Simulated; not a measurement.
# O6YBa2Re, r2SCAN +U: a self-consistent calculation at fixed positions

Program: an electronic-structure code (development build), plane waves with its own PAW datasets. The cell is a known structure type with other elements put in, then strained and with its atoms displaced. It was generated, and needn't be a real material.

## Input

Lengths are in Å, energies in eV and positions fractional. Keys for the starting density, mixing and convergence are left out.

```yaml
crystal:
  lattice:
    - [0.008757, 4.310054, 4.365967]
    - [4.365977, 0.018639, 4.356085]
    - [4.450038, 4.384232, -0.065421]
  atoms:
    - { symbol: O, position: [0.755778, 0.256754, 0.246295] }
    - { symbol: O, position: [0.247656, 0.742415, 0.253073] }
    - { symbol: O, position: [0.240455, 0.760218, 0.747723] }
    - { symbol: O, position: [0.743422, 0.2518, 0.754164] }
    - { symbol: O, position: [0.246113, 0.251324, 0.753713] }
    - { symbol: O, position: [0.747013, 0.752968, 0.254865] }
    - { symbol: "Y", position: [0.505506, 0.493911, 0.49669] }
    - { symbol: Ba, position: [0.243605, 0.250299, 0.254224] }
    - { symbol: Ba, position: [0.752574, 0.75179, 0.744775] }
    - { symbol: Re, position: [0.998676, 0.999354, 0.006436] }
kpoints:
  mp_grid: { grid: [4, 4, 4], shift: [0.5, 0.5, 0.0] }
magnetization:
  spin_polarized: true
scf:
  occupations: { method: fermi_dirac, width: 0.089 }
hamiltonian:
  pseudopotentials: { kind: paw }
  xc: r2scan
  hubbard:
    projectors: all-electron-ortho-atomic
    sites:
      - { species: Re, l: d, u_eff: 3.74 }
      - { species: O, l: p, u_eff: 0.0 }
    v: [{ species: [Re, O], l: [d, p], v: 1.11, r_cut: 2.58 }]
basis:
  ecutwfc: 500
```

## Result

- Free energy: -30089.9330 eV per cell, -3008.9933 eV per atom (its zero depends on the PAW datasets)
- Energy extrapolated to zero smearing: -30089.9323 eV per cell
- Valence electrons: 82
- k-points at the start of the run: 32
- Spin: collinear
- Total spin moment of the cell: about 2.0 μB

Electrons near each atom are the smooth valence density's integral over a sphere (radii in Å: O 0.95, Y 1.40, Ba 1.40, Re 1.40). The spheres may overlap, only waves up to 11 Å⁻¹ are summed, and the values aren't ionic charges. The spin moments are the program's own, from other spheres that don't overlap.

| Atom | Electrons | Spin moment, μB |
|---|---|---|
| O 1 | 5.65 | 0.02 |
| O 2 | 5.65 | 0.01 |
| O 3 | 5.61 | 0.01 |
| O 4 | 5.64 | 0.01 |
| O 5 | 5.63 | 0.01 |
| O 6 | 5.63 | 0.02 |
| Y 7 | 9.22 | 0.00 |
| Ba 8 | 7.29 | 0.00 |
| Ba 9 | 7.29 | 0.00 |
| Re 10 | 13.09 | 1.23 |

Long-wave Fourier components of the smooth valence density, as its integral over the cell times exp(-iG·r), in electrons:

| h k l | d, Å | Re | Im |
|---|---|---|---|
| 0 0 1 | 5.141 | 3.22 | -0.61 |
| 1 1 1 | 5.041 | 3.46 | -0.48 |
| 1 0 0 | 5.026 | 4.31 | 0.38 |
| 0 1 0 | 5.012 | 3.43 | -0.28 |
| 0 1 1 | 4.402 | 17.4 | -0.03 |
| 1 1 0 | 4.393 | 17.4 | 0.06 |
| 1 0 1 | 4.337 | 17.4 | -0.40 |
| 1 0 -1 | 3.136 | 11.9 | 0.24 |
| 1 1 2 | 3.123 | 11.8 | -0.63 |
| 0 1 -1 | 3.106 | 11.7 | -0.79 |
| 1 2 1 | 3.084 | 11.4 | 1.56 |
| 2 1 1 | 3.067 | 11.3 | -0.68 |
| 1 -1 0 | 3.058 | 11.3 | -0.61 |
| 0 1 2 | 2.682 | 2.79 | -0.91 |

This state isn't known to be the ground state.
